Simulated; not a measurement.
# Li4Ga4S8, PBE: a self-consistent calculation at fixed positions

Program: an electronic-structure code (development build), plane waves with its own PAW datasets. The cell is a slab in vacuum. It was generated, and needn't be a real material.

## Input

Lengths are in Å, energies in eV and positions fractional. Keys for the starting density, mixing and convergence are left out.

```yaml
crystal:
  lattice:
    - [9.180861, 0.0, 0.0]
    - [4.426963, 8.731629, 0.0]
    - [0.0, 0.0, 15.456454]
  atoms:
    - { symbol: Li, position: [0.743941, 0.981738, 0.102676] }
    - { symbol: Li, position: [0.732438, 0.364182, 0.206306] }
    - { symbol: Li, position: [0.979394, 0.361129, 0.024] }
    - { symbol: Li, position: [0.150896, 0.681122, 0.039027] }
    - { symbol: Ga, position: [0.134653, 0.014146, 0.131881] }
    - { symbol: Ga, position: [0.321662, 0.30501, 0.17083] }
    - { symbol: Ga, position: [0.896528, 0.610389, 0.21889] }
    - { symbol: Ga, position: [0.51308, 0.71295, 0.072742] }
    - { symbol: S, position: [0.098116, 0.485327, 0.108939] }
    - { symbol: S, position: [0.276521, 0.781806, 0.124265] }
    - { symbol: S, position: [0.884154, 0.068893, 0.184567] }
    - { symbol: S, position: [0.4808, 0.188458, 0.057586] }
    - { symbol: S, position: [0.264542, 0.129871, 0.223033] }
    - { symbol: S, position: [0.09968, 0.130735, 0.0121] }
    - { symbol: S, position: [0.662371, 0.457104, 0.070079] }
    - { symbol: S, position: [0.667962, 0.799481, 0.164957] }
kpoints:
  mp_grid: { grid: [3, 2, 1], shift: [0.0, 0.5, 0.0] }
magnetization:
  spin_polarized: false
scf:
  occupations: { method: cold, width: 0.0178 }
  lower_state_search: "off"
hamiltonian:
  pseudopotentials: { kind: paw }
  xc: pbe
basis:
  ecutwfc: 420
```

## Result

- Free energy: -23171.9913 eV per cell, -1448.2495 eV per atom (its zero depends on the PAW datasets)
- Energy extrapolated to zero smearing: -23171.9915 eV per cell
- Valence electrons: 112
- k-points at the start of the run: 3
- Spin: not polarised

Electrons near each atom are the smooth valence density's integral over a sphere (radii in Å: Li 1.40, Ga 1.40, S 1.32). The spheres may overlap, only waves up to 11 Å⁻¹ are summed, and the values aren't ionic charges.

| Atom | Electrons |
|---|---|
| Li 1 | 2.88 |
| Li 2 | 2.54 |
| Li 3 | 3.09 |
| Li 4 | 2.63 |
| Ga 5 | 12.68 |
| Ga 6 | 12.29 |
| Ga 7 | 11.88 |
| Ga 8 | 12.19 |
| S 9 | 5.40 |
| S 10 | 5.66 |
| S 11 | 5.27 |
| S 12 | 5.13 |
| S 13 | 5.30 |
| S 14 | 5.39 |
| S 15 | 5.25 |
| S 16 | 5.30 |

Long-wave Fourier components of the smooth valence density, as its integral over the cell times exp(-iG·r), in electrons:

| h k l | d, Å | Re | Im |
|---|---|---|---|
| 0 0 1 | 15.457 | 68.9 | -73.4 |
| 0 1 0 | 8.732 | 0.92 | -1.44 |
| 1 0 0 | 8.188 | 4.72 | -13.0 |
| 1 1 0 | 8.063 | -12.0 | -18.1 |
| 0 0 2 | 7.728 | -5.46 | -71.9 |
| 0 1 1 | 7.602 | 1.50 | -0.28 |
| 0 1 -1 | 7.602 | 1.82 | 0.19 |
| 1 0 1 | 7.236 | -9.57 | -16.7 |
| 1 0 -1 | 7.236 | 4.61 | -4.32 |
| 1 1 1 | 7.149 | -5.87 | -1.55 |
| 1 1 -1 | 7.149 | 7.36 | -29.1 |
| 0 1 2 | 5.787 | 3.42 | -0.91 |
| 0 1 -2 | 5.787 | -1.72 | 4.94 |
| 1 0 2 | 5.620 | -22.6 | -1.10 |

This state isn't known to be the ground state.
